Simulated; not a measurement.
# Rb2F6Ge, r2SCAN: a self-consistent calculation at fixed positions

Program: an electronic-structure code (development build), plane waves with its own PAW datasets. The cell is strained, with displaced atoms. It was generated, and needn't be a real material.

## Input

Lengths are in Å, energies in eV and positions fractional. Keys for the starting density, mixing and convergence are left out.

```yaml
crystal:
  lattice:
    - [5.869201, -0.089721, -0.050744]
    - [-3.012301, 5.362263, -0.010822]
    - [-0.041764, -0.034397, 4.788631]
  atoms:
    - { symbol: Rb, position: [0.34178, 0.671195, 0.694022] }
    - { symbol: Rb, position: [0.659241, 0.329509, 0.316633] }
    - { symbol: F, position: [0.144019, 0.854824, 0.210304] }
    - { symbol: F, position: [0.146109, 0.293683, 0.215026] }
    - { symbol: F, position: [0.713609, 0.852746, 0.203357] }
    - { symbol: F, position: [0.854524, 0.143724, 0.789693] }
    - { symbol: F, position: [0.288396, 0.146506, 0.784144] }
    - { symbol: F, position: [0.847459, 0.714928, 0.783412] }
    - { symbol: Ge, position: [0.006038, 0.009743, 0.999642] }
kpoints:
  mp_grid: { grid: [4, 4, 4], shift: [0.0, 0.5, 0.5] }
magnetization:
  spin_polarized: false
scf:
  occupations: { method: fermi_dirac, width: 0.0191 }
  lower_state_search: "off"
hamiltonian:
  pseudopotentials: { kind: paw }
  xc: r2scan
basis:
  ecutwfc: 500
```

## Result

- Free energy: -15726.8846 eV per cell, -1747.4316 eV per atom (its zero depends on the PAW datasets)
- Energy extrapolated to zero smearing: -15726.8846 eV per cell
- Valence electrons: 74
- k-points at the start of the run: 32
- Spin: not polarised

Electrons near each atom are the smooth valence density's integral over a sphere (radii in Å: Rb 1.40, F 0.96, Ge 1.40). The spheres may overlap, only waves up to 11 Å⁻¹ are summed, and the values aren't ionic charges.

| Atom | Electrons |
|---|---|
| Rb 1 | 7.47 |
| Rb 2 | 7.46 |
| F 3 | 6.76 |
| F 4 | 6.77 |
| F 5 | 6.78 |
| F 6 | 6.78 |
| F 7 | 6.78 |
| F 8 | 6.76 |
| Ge 9 | 15.14 |

Long-wave Fourier components of the smooth valence density, as its integral over the cell times exp(-iG·r), in electrons:

| h k l | d, Å | Re | Im |
|---|---|---|---|
| 0 1 0 | 5.315 | 18.2 | -0.51 |
| 1 -1 0 | 5.203 | 18.8 | 0.59 |
| 1 0 0 | 5.072 | 17.2 | -0.17 |
| 0 0 1 | 4.788 | 15.8 | 0.33 |
| 0 1 -1 | 3.583 | 16.2 | -0.41 |
| 1 -1 -1 | 3.538 | 16.2 | 0.56 |
| 0 1 1 | 3.532 | 13.7 | 0.38 |
| 1 0 -1 | 3.521 | 14.2 | 0.17 |
| 1 -1 1 | 3.508 | 13.2 | 1.36 |
| 1 0 1 | 3.444 | 15.0 | -0.58 |
| 1 -2 0 | 3.074 | 8.91 | -0.02 |
| 1 1 0 | 2.994 | 8.31 | -0.76 |
| 2 -1 0 | 2.933 | 8.43 | 0.67 |
| 0 2 0 | 2.658 | -9.41 | -0.60 |

This state isn't known to be the ground state.
